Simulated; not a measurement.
# Pd6Cd2, PBE: a self-consistent calculation at fixed positions

Program: an electronic-structure code (development build), plane waves with its own PAW datasets. The cell is a known structure type with other elements put in, at an estimated volume. It was generated, and needn't be a real material.

## Input

Lengths are in Å, energies in eV and positions fractional. Keys for the starting density, mixing and convergence are left out.

```yaml
crystal:
  lattice:
    - [0.0, 0.0, 6.22125]
    - [5.00935, -3.547204, 3.110625]
    - [5.00935, 3.547204, -3.110625]
  atoms:
    - { symbol: Pd, position: [0.5, 0.0, 0.5] }
    - { symbol: Pd, position: [0.0, 0.0, 0.5] }
    - { symbol: Pd, position: [0.5, 0.5, 0.0] }
    - { symbol: Pd, position: [0.0, 0.5, 0.0] }
    - { symbol: Cd, position: [0.5, 0.0, 0.0] }
    - { symbol: Pd, position: [0.5, 0.5, 0.5] }
    - { symbol: Pd, position: [0.0, 0.5, 0.5] }
    - { symbol: Cd, position: [0.0, 0.0, 0.0] }
kpoints:
  mp_grid: { grid: [4, 3, 3], shift: [0.0, 0.0, 0.0] }
magnetization:
  spin_polarized: false
scf:
  occupations: { method: fermi_dirac }
  lower_state_search: "off"
hamiltonian:
  pseudopotentials: { kind: paw }
  xc: pbe
basis:
  ecutwfc: 420
```

## Result

- Free energy: -58339.3010 eV per cell, -7292.4126 eV per atom (its zero depends on the PAW datasets)
- Energy extrapolated to zero smearing: -58339.1229 eV per cell
- Valence electrons: 148
- k-points at the start of the run: 14
- Spin: not polarised

Electrons near each atom are the smooth valence density's integral over a sphere (radii in Å: Pd 1.40, Cd 1.40). The spheres may overlap, only waves up to 11 Å⁻¹ are summed, and the values aren't ionic charges.

| Atom | Electrons |
|---|---|
| Pd 1 | 16.83 |
| Pd 2 | 16.83 |
| Pd 3 | 16.83 |
| Pd 4 | 16.83 |
| Cd 5 | 18.47 |
| Pd 6 | 16.81 |
| Pd 7 | 16.81 |
| Cd 8 | 18.47 |

Long-wave Fourier components of the smooth valence density, as its integral over the cell times exp(-iG·r), in electrons:

| h k l | d, Å | Re | Im |
|---|---|---|---|
| 0 0 1 | 5.790 | 3.49 | 0.00 |
| 0 1 0 | 5.790 | 3.49 | 0.00 |
| 0 1 1 | 5.009 | 3.42 | 0.00 |
| 0 1 -1 | 3.547 | 3.47 | 0.00 |
| 2 1 -1 | 3.111 | 3.55 | 0.00 |
| 0 1 2 | 3.022 | 3.55 | 0.00 |
| 0 2 1 | 3.022 | 3.55 | 0.00 |
| 0 0 2 | 2.895 | 94.0 | 0.00 |
| 0 2 0 | 2.895 | 94.0 | 0.00 |
| 2 0 -1 | 2.740 | 3.59 | 0.00 |
| 2 1 0 | 2.740 | 3.59 | 0.00 |
| 2 1 -2 | 2.740 | 3.60 | 0.00 |
| 2 2 -1 | 2.740 | 3.60 | 0.00 |
| 2 0 -2 | 2.643 | 86.9 | 0.00 |

This state isn't known to be the ground state.
